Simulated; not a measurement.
# SnS4Cu2Hg, r2SCAN: a self-consistent calculation at fixed positions

Program: an electronic-structure code (development build), plane waves with its own PAW datasets. The cell is a known structure type with other elements put in, then strained and with its atoms displaced. It was generated, and needn't be a real material.

## Input

Lengths are in Å, energies in eV and positions fractional. Keys for the starting density, mixing and convergence are left out.

```yaml
crystal:
  lattice:
    - [0.024047, 5.756435, -0.01985]
    - [5.722013, 0.024047, -0.076766]
    - [2.948218, 2.909683, -5.632841]
  atoms:
    - { symbol: Sn, position: [0.540276, 0.512674, 0.006541] }
    - { symbol: S, position: [0.428405, 0.457538, 0.700927] }
    - { symbol: S, position: [0.621632, 0.154812, 0.252698] }
    - { symbol: S, position: [0.908898, 0.932814, 0.696461] }
    - { symbol: S, position: [0.09527, 0.621258, 0.314129] }
    - { symbol: Cu, position: [0.748089, 0.285442, 0.482582] }
    - { symbol: Cu, position: [0.289356, 0.740623, 0.511006] }
    - { symbol: Hg, position: [0.952552, 0.941675, 0.036694] }
kpoints:
  mp_grid: { grid: [4, 4, 3], shift: [0.5, 0.5, 0.0] }
magnetization:
  spin_polarized: true
scf:
  occupations: { method: fermi_dirac, width: 0.1241 }
hamiltonian:
  pseudopotentials: { kind: paw }
  xc: r2scan
basis:
  ecutwfc: 500
```

## Result

- Free energy: -36753.7747 eV per cell, -4594.2218 eV per atom (its zero depends on the PAW datasets)
- Energy extrapolated to zero smearing: -36753.7559 eV per cell
- Valence electrons: 96
- k-points at the start of the run: 24
- Spin: collinear, with every site's spin moment under 0.01 μB

Electrons near each atom are the smooth valence density's integral over a sphere (radii in Å: Sn 1.40, S 1.32, Cu 1.40, Hg 1.40). The spheres may overlap, only waves up to 11 Å⁻¹ are summed, and the values aren't ionic charges.

| Atom | Electrons |
|---|---|
| Sn 1 | 12.22 |
| S 2 | 5.51 |
| S 3 | 5.50 |
| S 4 | 5.30 |
| S 5 | 5.31 |
| Cu 6 | 18.58 |
| Cu 7 | 18.78 |
| Hg 8 | 18.57 |

Long-wave Fourier components of the smooth valence density, as its integral over the cell times exp(-iG·r), in electrons:

| h k l | d, Å | Re | Im |
|---|---|---|---|
| 0 0 1 | 5.583 | -11.4 | -5.09 |
| 0 1 1 | 5.147 | 7.04 | 2.25 |
| 1 0 1 | 5.130 | 12.4 | 3.81 |
| 1 0 0 | 5.102 | 0.99 | 9.20 |
| 0 1 0 | 5.037 | -1.28 | 7.24 |
| 1 1 1 | 4.074 | -8.34 | 10.0 |
| 1 -1 0 | 4.041 | -6.34 | -1.74 |
| 1 1 2 | 3.329 | 48.0 | -17.2 |
| 1 -1 -1 | 3.296 | 53.0 | -12.2 |
| 1 1 0 | 3.254 | 51.8 | 9.69 |
| 1 -1 1 | 3.252 | 46.6 | 4.92 |
| 0 1 2 | 3.159 | 4.77 | -0.64 |
| 1 0 2 | 3.135 | -2.15 | 1.96 |
| 1 0 -1 | 3.116 | 3.11 | 8.80 |

This state isn't known to be the ground state.
